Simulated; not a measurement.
# Au6B2Ce2, PBE: a self-consistent calculation at fixed positions

Program: an electronic-structure code (development build), plane waves with its own PAW datasets. The cell is a known structure type with other elements put in, at an estimated volume. It was generated, and needn't be a real material.

## Input

Lengths are in Å, energies in eV and positions fractional. Keys for the starting density, mixing and convergence are left out.

```yaml
crystal:
  lattice:
    - [4.104634, 4.104634, 0.0]
    - [0.0, 4.104634, 5.20260504]
    - [4.104634, 0.0, 5.20260504]
  atoms:
    - { symbol: Au, position: [0.43995, 0.06005, 0.06005] }
    - { symbol: Au, position: [0.93995, 0.56005, 0.56005] }
    - { symbol: B, position: [0.16, 0.34, 0.34] }
    - { symbol: B, position: [0.66, 0.84, 0.84] }
    - { symbol: Au, position: [0.48955, 0.01045, 0.51045] }
    - { symbol: Au, position: [0.98955, 0.51045, 0.01045] }
    - { symbol: Au, position: [0.48955, 0.51045, 0.01045] }
    - { symbol: Au, position: [0.98955, 0.01045, 0.51045] }
    - { symbol: Ce, position: [0.0, 0.0, 0.0] }
    - { symbol: Ce, position: [0.5, 0.5, 0.5] }
kpoints:
  mp_grid: { grid: [4, 4, 4], shift: [0.0, 0.0, 0.0] }
magnetization:
  spin_polarized: true
scf:
  occupations: { method: cold, width: 0.2002 }
hamiltonian:
  pseudopotentials: { kind: paw }
  xc: pbe
basis:
  ecutwfc: 420
```

## Result

- Free energy: -92360.8674 eV per cell, -9236.0867 eV per atom (its zero depends on the PAW datasets)
- Energy extrapolated to zero smearing: -92360.8313 eV per cell
- Valence electrons: 144
- k-points at the start of the run: 13
- Spin: collinear
- Total spin moment of the cell: about 2.0 μB

Electrons near each atom are the smooth valence density's integral over a sphere (radii in Å: Au 1.40, B 1.15, Ce 1.40). The spheres may overlap, only waves up to 11 Å⁻¹ are summed, and the values aren't ionic charges. The spin moments are the program's own, from other spheres that don't overlap.

| Atom | Electrons | Spin moment, μB |
|---|---|---|
| Au 1 | 18.05 | 0.00 |
| Au 2 | 18.05 | 0.00 |
| B 3 | 2.89 | 0.00 |
| B 4 | 2.89 | 0.00 |
| Au 5 | 18.07 | 0.01 |
| Au 6 | 18.07 | 0.01 |
| Au 7 | 18.07 | 0.01 |
| Au 8 | 18.07 | 0.01 |
| Ce 9 | 9.36 | 0.82 |
| Ce 10 | 9.36 | 0.82 |

Long-wave Fourier components of the smooth valence density, as its integral over the cell times exp(-iG·r), in electrons:

| h k l | d, Å | Re | Im |
|---|---|---|---|
| 0 1 1 | 5.203 | -25.1 | -9.28 |
| 1 0 1 | 4.105 | -19.1 | 0.00 |
| 1 1 0 | 4.105 | -19.1 | 0.00 |
| 1 0 -1 | 3.223 | -6.71 | -14.3 |
| 1 1 2 | 3.223 | -6.71 | 14.3 |
| 1 2 1 | 3.223 | -6.71 | 14.3 |
| 1 -1 0 | 3.223 | -6.71 | -14.3 |
| 0 1 -1 | 2.902 | -11.7 | 0.00 |
| 2 1 1 | 2.902 | -11.7 | 0.00 |
| 0 2 2 | 2.601 | 46.0 | -32.5 |
| 0 0 2 | 2.535 | 59.0 | -16.9 |
| 0 2 0 | 2.535 | 59.0 | -16.9 |
| 2 0 0 | 2.535 | 59.0 | 16.9 |
| 2 2 2 | 2.535 | 59.0 | -16.9 |

This state isn't known to be the ground state. An open f shell has many self-consistent states, and a run often ends in a higher one.
